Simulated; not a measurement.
# TlSc3B, r2SCAN: a self-consistent calculation at fixed positions

Program: an electronic-structure code (development build), plane waves with its own PAW datasets. The cell is strained, with displaced atoms. It was generated, and needn't be a real material.

## Input

Lengths are in Å, energies in eV and positions fractional. Keys for the starting density, mixing and convergence are left out.

```yaml
crystal:
  lattice:
    - [4.578907, 0.057897, -0.088986]
    - [0.057897, 4.619548, -0.042404]
    - [-0.088986, -0.042404, 4.617838]
  atoms:
    - { symbol: Tl, position: [0.008212, 0.034541, 0.028523] }
    - { symbol: Sc, position: [0.961164, 0.555415, 0.539854] }
    - { symbol: Sc, position: [0.552517, 0.986617, 0.505306] }
    - { symbol: Sc, position: [0.542383, 0.468586, 0.994628] }
    - { symbol: B, position: [0.49907, 0.549383, 0.500719] }
kpoints:
  mp_grid: { grid: [4, 4, 4], shift: [0.0, 0.0, 0.0] }
magnetization:
  spin_polarized: false
scf:
  occupations: { method: tetrahedron }
  lower_state_search: "off"
hamiltonian:
  pseudopotentials: { kind: paw }
  xc: r2scan
basis:
  ecutwfc: 500
```

## Result

- Free energy: -18037.7801 eV per cell, -3607.5560 eV per atom (its zero depends on the PAW datasets)
- Valence electrons: 49
- k-points at the start of the run: 36
- Spin: not polarised

Electrons near each atom are the smooth valence density's integral over a sphere (radii in Å: Tl 1.40, Sc 1.40, B 1.15). The spheres may overlap, only waves up to 11 Å⁻¹ are summed, and the values aren't ionic charges.

| Atom | Electrons |
|---|---|
| Tl 1 | 11.47 |
| Sc 2 | 9.72 |
| Sc 3 | 9.75 |
| Sc 4 | 9.60 |
| B 5 | 3.08 |

Long-wave Fourier components of the smooth valence density, as its integral over the cell times exp(-iG·r), in electrons:

| h k l | d, Å | Re | Im |
|---|---|---|---|
| 0 1 0 | 4.618 | -0.42 | 0.59 |
| 0 0 1 | 4.615 | -0.86 | 0.90 |
| 1 0 0 | 4.575 | -0.47 | 6.45 |
| 1 0 -1 | 3.313 | 3.50 | -2.24 |
| 0 1 -1 | 3.293 | 2.71 | -3.40 |
| 1 1 0 | 3.291 | 2.51 | -0.82 |
| 0 1 1 | 3.236 | 0.97 | -9.11 |
| 1 -1 0 | 3.211 | 3.34 | -2.23 |
| 1 0 1 | 3.188 | 2.08 | -2.55 |
| 1 1 -1 | 2.732 | 22.0 | -1.09 |
| 1 -1 -1 | 2.654 | 18.4 | 1.06 |
| 1 1 1 | 2.630 | 20.3 | -5.77 |
| 1 -1 1 | 2.618 | 20.0 | -3.26 |
| 0 2 0 | 2.309 | 18.0 | -3.10 |

This state isn't known to be the ground state.
